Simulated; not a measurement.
# Au5Ca, a composed functional: a self-consistent calculation at fixed positions

Program: an electronic-structure code (development build), plane waves with its own PAW datasets. The cell is a slab in vacuum. It was generated, and needn't be a real material.

## Input

Lengths are in Å, energies in eV and positions fractional. Keys for the starting density, mixing and convergence are left out.

```yaml
crystal:
  lattice:
    - [5.57335, 0.0, 0.0]
    - [-2.832303, 4.722293, 0.0]
    - [0.0, 0.0, 19.87250772]
  atoms:
    - { symbol: Au, position: [0.177105, 0.820948, 0.42772659] }
    - { symbol: Ca, position: [0.865605, 0.14411, 0.47674272] }
    - { symbol: Au, position: [0.511811, 0.458736, 0.45378114] }
    - { symbol: Au, position: [0.869301, 0.675472, 0.57058449] }
    - { symbol: Au, position: [0.358958, 0.182523, 0.57227341] }
    - { symbol: Au, position: [0.381872, 0.670665, 0.56292292] }
kpoints:
  mp_grid: { grid: [4, 4, 1], shift: [0.5, 0.5, 0.0] }
magnetization:
  spin_polarized: false
scf:
  occupations: { method: gaussian, width: 0.1185 }
  lower_state_search: "off"
hamiltonian:
  pseudopotentials: { kind: paw }
  xc: { exchange: { b88: 0.46, slater: 0.54 }, correlation: pbe }
efield:
  axis: 3
  dipole_correction: true
  amplitude: 0.024
basis:
  ecutwfc: 420
```

## Result

- Free energy: -66604.3617 eV per cell, -11100.7269 eV per atom (its zero depends on the PAW datasets)
- Energy extrapolated to zero smearing: -66604.3574 eV per cell
- Valence electrons: 105
- k-points at the start of the run: 8
- Spin: not polarised

Electrons near each atom are the smooth valence density's integral over a sphere (radii in Å: Au 1.40, Ca 1.40). The spheres may overlap, only waves up to 11 Å⁻¹ are summed, and the values aren't ionic charges.

| Atom | Electrons |
|---|---|
| Au 1 | 17.65 |
| Ca 2 | 8.32 |
| Au 3 | 17.77 |
| Au 4 | 17.79 |
| Au 5 | 17.84 |
| Au 6 | 17.82 |

Long-wave Fourier components of the smooth valence density, as its integral over the cell times exp(-iG·r), in electrons:

| h k l | d, Å | Re | Im |
|---|---|---|---|
| 0 0 1 | 19.872 | -95.7 | 8.48 |
| 0 0 2 | 9.936 | 70.4 | -14.3 |
| 0 0 3 | 6.624 | -36.2 | 15.7 |
| 0 0 4 | 4.968 | 1.76 | -12.4 |
| 1 -1 0 | 4.820 | 12.4 | -23.5 |
| 1 0 0 | 4.780 | -14.4 | -18.4 |
| 0 1 0 | 4.722 | -11.7 | 17.5 |
| 1 -1 1 | 4.684 | -10.9 | 24.3 |
| 1 -1 -1 | 4.684 | -12.4 | 16.2 |
| 1 0 1 | 4.647 | 12.9 | 12.6 |
| 1 0 -1 | 4.647 | 14.0 | 19.4 |
| 0 1 1 | 4.594 | 10.3 | -17.5 |
| 0 1 -1 | 4.594 | 11.9 | -12.9 |
| 1 -1 2 | 4.337 | 8.65 | -18.1 |

This state isn't known to be the ground state.
